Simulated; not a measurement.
# BaP2O8Zr, PBE: a self-consistent calculation at fixed positions

Program: an electronic-structure code (development build), plane waves with its own PAW datasets. The cell is disordered. It was generated, and needn't be a real material.

## Input

Lengths are in Å, energies in eV and positions fractional. Keys for the starting density, mixing and convergence are left out.

```yaml
crystal:
  lattice:
    - [6.325047, 0.344873, 0.060548]
    - [-0.217541, 4.888374, 0.397064]
    - [0.059692, 0.621433, 6.005517]
  atoms:
    - { symbol: Ba, position: [0.587489, 0.519797, 0.694445] }
    - { symbol: P, position: [0.066737, 0.709124, 0.753846] }
    - { symbol: P, position: [0.054137, 0.219571, 0.973998] }
    - { symbol: O, position: [0.330762, 0.019451, 0.768841] }
    - { symbol: O, position: [0.794647, 0.386636, 0.277099] }
    - { symbol: Zr, position: [0.30001, 0.716841, 0.169373] }
    - { symbol: O, position: [0.980196, 0.574859, 0.439241] }
    - { symbol: O, position: [0.725896, 0.739985, 0.091843] }
    - { symbol: O, position: [0.30471, 0.057829, 0.455621] }
    - { symbol: O, position: [0.883213, 0.944014, 0.448785] }
    - { symbol: O, position: [0.518616, 0.244491, 0.260705] }
    - { symbol: O, position: [0.143899, 0.294236, 0.613302] }
kpoints:
  mp_grid: { grid: [3, 4, 3], shift: [0.0, 0.5, 0.0] }
magnetization:
  spin_polarized: false
scf:
  occupations: { method: fermi_dirac }
  lower_state_search: "off"
hamiltonian:
  pseudopotentials: { kind: paw }
  xc: pbe
basis:
  ecutwfc: 420
```

## Result

- Free energy: -16160.9025 eV per cell, -1346.7419 eV per atom (its zero depends on the PAW datasets)
- Energy extrapolated to zero smearing: -16160.7776 eV per cell
- Valence electrons: 80
- k-points at the start of the run: 18
- Spin: not polarised

Electrons near each atom are the smooth valence density's integral over a sphere (radii in Å: Ba 1.40, P 1.39, O 0.95, Zr 1.40). The spheres may overlap, only waves up to 11 Å⁻¹ are summed, and the values aren't ionic charges.

| Atom | Electrons |
|---|---|
| Ba 1 | 7.32 |
| P 2 | 4.10 |
| P 3 | 4.04 |
| O 4 | 5.43 |
| O 5 | 5.22 |
| Zr 6 | 9.52 |
| O 7 | 5.35 |
| O 8 | 5.29 |
| O 9 | 5.32 |
| O 10 | 5.29 |
| O 11 | 5.30 |
| O 12 | 5.35 |

Long-wave Fourier components of the smooth valence density, as the integral over the cell of the density times exp(-iG·r), in electrons:

| h k l | d, Å | Re | Im |
|---|---|---|---|
| 1 0 0 | 6.333 | 1.52 | -6.62 |
| 0 0 1 | 5.935 | -9.88 | -7.52 |
| 0 1 0 | 4.827 | -3.03 | 2.24 |
| 1 0 1 | 4.382 | 0.66 | 2.79 |
| 1 0 -1 | 4.281 | -14.1 | -0.84 |
| 0 1 1 | 4.131 | 1.42 | 9.96 |
| 1 1 0 | 3.850 | -4.33 | -7.91 |
| 1 -1 0 | 3.827 | -0.27 | -11.6 |
| 1 1 1 | 3.495 | 11.4 | -9.08 |
| 0 1 -1 | 3.450 | -4.26 | 4.46 |
| 1 -1 -1 | 3.426 | -0.47 | -2.49 |
| 2 0 0 | 3.166 | -6.43 | 5.64 |
| 1 -1 1 | 3.041 | -2.50 | 14.3 |
| 1 1 -1 | 3.018 | -0.70 | 3.10 |

This state isn't known to be the ground state.
